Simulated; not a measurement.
# Cs2La2Cd2Te6, PBE: a self-consistent calculation at fixed positions

Program: an electronic-structure code (development build), plane waves with its own PAW datasets. The cell is a slab in vacuum. It was generated, and needn't be a real material.

## Input

Lengths are in Å, energies in eV and positions fractional. Keys for the starting density, mixing and convergence are left out.

```yaml
crystal:
  lattice:
    - [12.857742, 0.0, 0.0]
    - [2.383816, 10.503598, 0.0]
    - [0.0, 0.0, 13.904474]
  atoms:
    - { symbol: Cs, position: [0.67779, 0.304166, 0.18033] }
    - { symbol: Cs, position: [0.214607, 0.307743, 0.180544] }
    - { symbol: La, position: [0.43105, 0.838519, 0.191617] }
    - { symbol: La, position: [0.985153, 0.939636, 0.081925] }
    - { symbol: Cd, position: [0.700945, 0.868787, 0.147358] }
    - { symbol: Cd, position: [0.179668, 0.664072, 0.218983] }
    - { symbol: Te, position: [0.676152, 0.649153, 0.229113] }
    - { symbol: Te, position: [0.180288, 0.992619, 0.165801] }
    - { symbol: Te, position: [0.500172, 0.111623, 0.168983] }
    - { symbol: Te, position: [0.025231, 0.643185, 0.090312] }
    - { symbol: Te, position: [0.380129, 0.548192, 0.214242] }
    - { symbol: Te, position: [0.952391, 0.243961, 0.0197] }
kpoints:
  mp_grid: { grid: [2, 2, 1], shift: [0.0, 0.0, 0.0] }
magnetization:
  spin_polarized: false
scf:
  occupations: { method: fermi_dirac }
  lower_state_search: "off"
hamiltonian:
  pseudopotentials: { kind: paw }
  xc: pbe
basis:
  ecutwfc: 420
```

## Result

- Free energy: -82235.8046 eV per cell, -6852.9837 eV per atom (its zero depends on the PAW datasets)
- Energy extrapolated to zero smearing: -82235.6714 eV per cell
- Valence electrons: 176
- k-points at the start of the run: 4
- Spin: not polarised

Electrons near each atom are the smooth valence density's integral over a sphere (radii in Å: Cs 1.40, La 1.40, Cd 1.40, Te 1.40). The spheres may overlap, only waves up to 11 Å⁻¹ are summed, and the values aren't ionic charges.

| Atom | Electrons |
|---|---|
| Cs 1 | 6.69 |
| Cs 2 | 6.69 |
| La 3 | 8.07 |
| La 4 | 8.15 |
| Cd 5 | 18.62 |
| Cd 6 | 18.72 |
| Te 7 | 14.07 |
| Te 8 | 14.16 |
| Te 9 | 14.08 |
| Te 10 | 14.10 |
| Te 11 | 14.13 |
| Te 12 | 14.00 |

Long-wave Fourier components of the smooth valence density, as its integral over the cell times exp(-iG·r), in electrons:

| h k l | d, Å | Re | Im |
|---|---|---|---|
| 0 0 1 | 13.905 | 85.0 | -133 |
| 1 0 0 | 12.539 | 4.49 | -11.6 |
| 0 1 0 | 10.504 | 6.11 | 31.7 |
| 1 0 1 | 9.312 | 6.73 | 18.5 |
| 1 0 -1 | 9.312 | 37.5 | -15.4 |
| 1 1 0 | 9.105 | 0.33 | 9.05 |
| 0 1 1 | 8.381 | 50.3 | 4.17 |
| 0 1 -1 | 8.381 | -21.8 | 4.31 |
| 1 1 1 | 7.617 | 9.65 | 4.94 |
| 1 1 -1 | 7.617 | -15.2 | 2.19 |
| 1 -1 0 | 7.296 | -5.77 | 10.6 |
| 0 0 2 | 6.952 | -54.4 | -100 |
| 1 -1 1 | 6.461 | -1.95 | 8.18 |
| 1 -1 -1 | 6.461 | -8.34 | 3.47 |

This state isn't known to be the ground state.
